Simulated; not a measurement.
# Ca2Ir2O6, a composed functional: a self-consistent calculation at fixed positions

Program: an electronic-structure code (development build), plane waves with its own PAW datasets. The cell matches entry 9010354 of the Crystallography Open Database, at 0.996 times its volume per atom.

## Input

Lengths are in Å, energies in eV and positions fractional. Keys for the starting density, mixing and convergence are left out.

```yaml
crystal:
  lattice:
    - [3.130497, 0.0, 0.0]
    - [1.565248, -4.931502, 0.0]
    - [0.0, 0.0, -7.285816]
  atoms:
    - { symbol: Ca, position: [0.25019, 0.49962, 0.75] }
    - { symbol: Ca, position: [0.74981, 0.50038, 0.25] }
    - { symbol: Ir, position: [0.0, 0.0, 0.0] }
    - { symbol: Ir, position: [0.0, 0.0, 0.5] }
    - { symbol: O, position: [0.92541, 0.14918, 0.75] }
    - { symbol: O, position: [0.07459, 0.85082, 0.25] }
    - { symbol: O, position: [0.62692, 0.74616, 0.94936] }
    - { symbol: O, position: [0.37308, 0.25384, 0.44936] }
    - { symbol: O, position: [0.37308, 0.25384, 0.05064] }
    - { symbol: O, position: [0.62692, 0.74616, 0.55064] }
kpoints:
  mp_grid: { grid: [6, 4, 3], shift: [0.0, 0.0, 0.5] }
magnetization:
  spin_polarized: false
scf:
  occupations: { method: fermi_dirac }
  lower_state_search: "off"
hamiltonian:
  pseudopotentials: { kind: paw }
  xc: { exchange: { rpw86: 0.69, b88: 0.31 }, correlation: lyp }
basis:
  ecutwfc: 420
```

## Result

- Free energy: -31076.1864 eV per cell, -3107.6186 eV per atom (its zero depends on the PAW datasets)
- Energy extrapolated to zero smearing: -31076.0942 eV per cell
- Valence electrons: 90
- k-points at the start of the run: 28
- Spin: not polarised

Electrons near each atom are the smooth valence density's integral over a sphere (radii in Å: Ca 1.40, Ir 1.40, O 0.95). The spheres may overlap, only waves up to 11 Å⁻¹ are summed, and the values aren't ionic charges.

| Atom | Electrons |
|---|---|
| Ca 1 | 8.64 |
| Ca 2 | 8.64 |
| Ir 3 | 16.45 |
| Ir 4 | 16.45 |
| O 5 | 5.80 |
| O 6 | 5.80 |
| O 7 | 5.74 |
| O 8 | 5.74 |
| O 9 | 5.74 |
| O 10 | 5.74 |

Long-wave Fourier components of the smooth valence density, as its integral over the cell times exp(-iG·r), in electrons:

| h k l | d, Å | Re | Im |
|---|---|---|---|
| 0 1 0 | 4.931 | 17.5 | 0.00 |
| 0 1 1 | 4.084 | 1.84 | 0.00 |
| 0 1 -1 | 4.084 | -1.84 | 0.00 |
| 0 0 2 | 3.643 | 15.9 | 0.00 |
| 1 0 0 | 2.984 | 14.9 | 0.00 |
| 1 1 0 | 2.984 | 14.9 | 0.00 |
| 0 1 2 | 2.930 | 24.5 | 0.00 |
| 0 1 -2 | 2.930 | 24.5 | 0.00 |
| 1 0 1 | 2.761 | 2.85 | 0.00 |
| 1 0 -1 | 2.761 | -2.85 | 0.00 |
| 1 1 1 | 2.761 | -2.85 | 0.00 |
| 1 1 -1 | 2.761 | 2.85 | 0.00 |
| 0 2 0 | 2.466 | 7.21 | 0.00 |
| 0 2 1 | 2.336 | 7.05 | 0.00 |

This state isn't known to be the ground state.
